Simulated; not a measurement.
# K6Au5Sb2, r2SCAN: a self-consistent calculation at fixed positions

Program: an electronic-structure code (development build), plane waves with its own PAW datasets. The system is an isolated atom, molecule or cluster in a periodic box.

## Input

Lengths are in Å, energies in eV and positions fractional. Keys for the starting density, mixing and convergence are left out.

```yaml
crystal:
  lattice:
    - [16.837194, 0.0, 0.0]
    - [0.0, 16.837194, 0.0]
    - [0.0, 0.0, 16.837194]
  atoms:
    - { symbol: K, position: [0.413202721, 0.650337425, 0.402718529] }
    - { symbol: K, position: [0.413202721, 0.449887525, 0.299088246] }
    - { symbol: K, position: [0.586797279, 0.349662575, 0.402718529] }
    - { symbol: Au, position: [0.326405442, 0.5, 0.5] }
    - { symbol: Sb, position: [0.413202721, 0.449887525, 0.609738] }
    - { symbol: Au, position: [0.413202721, 0.349662575, 0.5] }
    - { symbol: Sb, position: [0.586797279, 0.550112475, 0.390262] }
    - { symbol: K, position: [0.586797279, 0.550112475, 0.700911754] }
    - { symbol: Au, position: [0.586797279, 0.650337425, 0.5] }
    - { symbol: Au, position: [0.5, 0.5, 0.5] }
    - { symbol: Au, position: [0.673594558, 0.5, 0.5] }
    - { symbol: K, position: [0.413202721, 0.650337425, 0.597281471] }
    - { symbol: K, position: [0.586797279, 0.349662575, 0.597281471] }
kpoints:
  mp_grid: { grid: [1, 1, 1], shift: [0.0, 0.0, 0.0] }
magnetization:
  spin_polarized: true
scf:
  occupations: { method: fermi_dirac }
hamiltonian:
  pseudopotentials: { kind: paw }
  xc: r2scan
basis:
  ecutwfc: 500
```

## Result

- Free energy: -88066.4022 eV per cell, -6774.3386 eV per atom (its zero depends on the PAW datasets)
- Energy extrapolated to zero smearing: -88066.3635 eV per cell
- Valence electrons: 179
- k-points at the start of the run: 1
- Spin: collinear
- Total spin moment of the cell: about 3.0 μB

Electrons near each atom are the smooth valence density's integral over a sphere (radii in Å: K 1.40, Au 1.40, Sb 1.40). The spheres may overlap, only waves up to 11 Å⁻¹ are summed, and the values aren't ionic charges. The spin moments are the program's own, from other spheres that don't overlap.

| Atom | Electrons | Spin moment, μB |
|---|---|---|
| K 1 | 7.84 | 0.02 |
| K 2 | 7.80 | 0.02 |
| K 3 | 7.84 | 0.02 |
| Au 4 | 17.88 | 0.06 |
| Sb 5 | 13.41 | 0.14 |
| Au 6 | 17.88 | 0.06 |
| Sb 7 | 13.41 | 0.14 |
| K 8 | 7.80 | 0.02 |
| Au 9 | 17.88 | 0.06 |
| Au 10 | 18.13 | 0.02 |
| Au 11 | 17.88 | 0.06 |
| K 12 | 7.84 | 0.02 |
| K 13 | 7.84 | 0.02 |

Long-wave Fourier components of the smooth valence density, as its integral over the cell times exp(-iG·r), in electrons:

| h k l | d, Å | Re | Im |
|---|---|---|---|
| 0 0 1 | 16.837 | -151 | 0.00 |
| 0 1 0 | 16.837 | -143 | 0.00 |
| 1 0 0 | 16.837 | -138 | 0.00 |
| 0 1 1 | 11.906 | 121 | 0.00 |
| 0 1 -1 | 11.906 | 119 | 0.00 |
| 1 0 1 | 11.906 | 116 | 0.00 |
| 1 0 -1 | 11.906 | 113 | 0.00 |
| 1 1 0 | 11.906 | 98.9 | 0.00 |
| 1 -1 0 | 11.906 | 117 | 0.00 |
| 1 1 1 | 9.721 | -82.1 | 0.00 |
| 1 1 -1 | 9.721 | -77.9 | 0.00 |
| 1 -1 1 | 9.721 | -97.9 | 0.00 |
| 1 -1 -1 | 9.721 | -96.5 | 0.00 |
| 0 0 2 | 8.419 | 93.1 | 0.00 |

This state isn't known to be the ground state.
